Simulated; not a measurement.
# Pt2MgRe2, r2SCAN +U with spin-orbit coupling: a self-consistent calculation at fixed positions

Program: an electronic-structure code (development build), plane waves with its own PAW datasets. The cell is a known structure type with other elements put in, then strained and with its atoms displaced. It was generated, and needn't be a real material.

## Input

Lengths are in Å, energies in eV and positions fractional. Keys for the starting density, mixing and convergence are left out.

```yaml
crystal:
  lattice:
    - [-2.002505, 2.566086, 4.008026]
    - [3.984283, -0.007388, -0.005514]
    - [1.992888, 2.611331, -4.042027]
  atoms:
    - { symbol: Pt, position: [0.737039, 0.505364, 0.740206] }
    - { symbol: Pt, position: [0.270682, 0.525938, 0.261366] }
    - { symbol: Mg, position: [0.003411, 0.008342, 0.985427] }
    - { symbol: Re, position: [0.695686, 0.194972, 0.301015] }
    - { symbol: Re, position: [0.289922, 0.795325, 0.69026] }
kpoints:
  mp_grid: { grid: [4, 5, 4], shift: [0.0, 0.5, 0.0] }
magnetization:
  noncollinear: true
  spin_orbit: true
scf:
  occupations: { method: fermi_dirac }
hamiltonian:
  pseudopotentials: { kind: paw_fr }
  xc: r2scan
  hubbard:
    projectors: all-electron-ortho-atomic
    sites: [{ species: Re, l: d, u: 7.68, j: 0.77 }]
basis:
  ecutwfc: 500
```

## Result

- Free energy: -48647.7153 eV per cell, -9729.5431 eV per atom (its zero depends on the PAW datasets)
- Energy extrapolated to zero smearing: -48647.6765 eV per cell
- Valence electrons: 76
- k-points at the start of the run: 42
- Spin: spinor wavefunctions, with every site's spin moment under 0.01 μB

Electrons near each atom are the smooth valence density's integral over a sphere (radii in Å: Pt 1.40, Mg 1.40, Re 1.40). The spheres may overlap, only waves up to 11 Å⁻¹ are summed, and the values aren't ionic charges.

| Atom | Electrons |
|---|---|
| Pt 1 | 17.44 |
| Pt 2 | 17.43 |
| Mg 3 | 9.83 |
| Re 4 | 13.40 |
| Re 5 | 13.39 |

Eigenvalues of the Hubbard occupation matrices (spin and orbital together):

- Re 4 5d: 0.12 0.12 0.13 0.13 0.80 0.80 0.94 0.94 0.95 0.95
- Re 5 5d: 0.10 0.10 0.14 0.14 0.80 0.80 0.93 0.93 0.95 0.95

Long-wave Fourier components of the smooth valence density, as its integral over the cell times exp(-iG·r), in electrons:

| h k l | d, Å | Re | Im |
|---|---|---|---|
| 0 0 1 | 4.380 | -1.13 | 0.56 |
| 1 0 0 | 4.328 | -1.06 | -0.39 |
| 1 0 -1 | 4.022 | 18.1 | -1.74 |
| 1 -1 -1 | 3.574 | -11.0 | -2.55 |
| 0 1 0 | 3.566 | -11.2 | 2.25 |
| 1 -1 0 | 3.163 | -9.24 | 0.03 |
| 0 1 1 | 3.152 | -7.10 | -1.02 |
| 1 0 1 | 2.588 | 1.97 | 2.01 |
| 0 1 -1 | 2.493 | 16.9 | -0.89 |
| 1 -1 -2 | 2.493 | 18.4 | -1.27 |
| 2 -1 -1 | 2.479 | 18.5 | -0.12 |
| 1 1 0 | 2.469 | 20.0 | -0.02 |
| 1 0 -2 | 2.394 | 16.2 | -1.42 |
| 2 0 -1 | 2.368 | 13.8 | -0.11 |

A later search on this cell and these settings reached a lower state, so the state above isn't the ground state.
